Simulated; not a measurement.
# Ga2Eu3Zn2P4, PBE: a self-consistent calculation at fixed positions

Program: an electronic-structure code (development build), plane waves with its own PAW datasets. The cell is a known structure type with other elements put in, then strained and with its atoms displaced. It was generated, and needn't be a real material.

## Input

Lengths are in Å, energies in eV and positions fractional. Keys for the starting density, mixing and convergence are left out.

```yaml
crystal:
  lattice:
    - [4.127561, -0.08085, 0.00173]
    - [-2.133799, 3.648285, -0.04161]
    - [0.006339, -0.172435, 15.17413]
  atoms:
    - { symbol: Ga, position: [0.320191, 0.650109, 0.134624] }
    - { symbol: Ga, position: [0.660812, 0.327195, 0.863471] }
    - { symbol: Eu, position: [0.985004, 0.998577, 0.001089] }
    - { symbol: Zn, position: [0.325835, 0.666842, 0.556309] }
    - { symbol: Zn, position: [0.676207, 0.345572, 0.439733] }
    - { symbol: Eu, position: [0.000784, 0.993588, 0.274996] }
    - { symbol: Eu, position: [0.989532, 0.990749, 0.727258] }
    - { symbol: P, position: [0.340777, 0.674484, 0.867084] }
    - { symbol: P, position: [0.668725, 0.335317, 0.138998] }
    - { symbol: P, position: [0.324257, 0.662053, 0.391817] }
    - { symbol: P, position: [0.671065, 0.338308, 0.608943] }
kpoints:
  mp_grid: { grid: [5, 5, 2], shift: [0.5, 0.0, 0.0] }
magnetization:
  spin_polarized: false
scf:
  occupations: { method: fermi_dirac }
  lower_state_search: "off"
hamiltonian:
  pseudopotentials: { kind: paw }
  xc: pbe
basis:
  ecutwfc: 420
```

## Result

- Free energy: -43514.3901 eV per cell, -3955.8536 eV per atom (its zero depends on the PAW datasets)
- Energy extrapolated to zero smearing: -43513.1473 eV per cell
- Valence electrons: 121
- k-points at the start of the run: 26
- Spin: not polarised

Electrons near each atom are the smooth valence density's integral over a sphere (radii in Å: Ga 1.40, Eu 1.40, Zn 1.40, P 1.39). The spheres may overlap, only waves up to 11 Å⁻¹ are summed, and the values aren't ionic charges.

| Atom | Electrons |
|---|---|
| Ga 1 | 12.33 |
| Ga 2 | 12.32 |
| Eu 3 | 14.82 |
| Zn 4 | 11.27 |
| Zn 5 | 11.27 |
| Eu 6 | 14.78 |
| Eu 7 | 14.78 |
| P 8 | 4.60 |
| P 9 | 4.63 |
| P 10 | 4.61 |
| P 11 | 4.57 |

Long-wave Fourier components of the smooth valence density, as its integral over the cell times exp(-iG·r), in electrons:

| h k l | d, Å | Re | Im |
|---|---|---|---|
| 0 0 1 | 15.171 | 5.25 | -0.35 |
| 0 0 2 | 7.586 | 0.16 | 0.61 |
| 0 0 3 | 5.057 | -5.58 | -0.89 |
| 0 0 4 | 3.793 | 3.03 | -0.81 |
| 1 -1 0 | 3.642 | 9.10 | 0.30 |
| 0 1 0 | 3.605 | 7.98 | 0.91 |
| 1 -1 1 | 3.551 | 16.7 | 1.24 |
| 1 -1 -1 | 3.532 | 4.06 | 1.71 |
| 0 1 -1 | 3.525 | 4.00 | -2.04 |
| 1 0 0 | 3.522 | 10.3 | 1.24 |
| 0 1 1 | 3.490 | 16.6 | 0.45 |
| 1 0 -1 | 3.439 | 16.6 | 1.46 |
| 1 0 1 | 3.422 | 1.53 | -0.41 |
| 1 -1 2 | 3.298 | 4.24 | 1.71 |

This state isn't known to be the ground state.
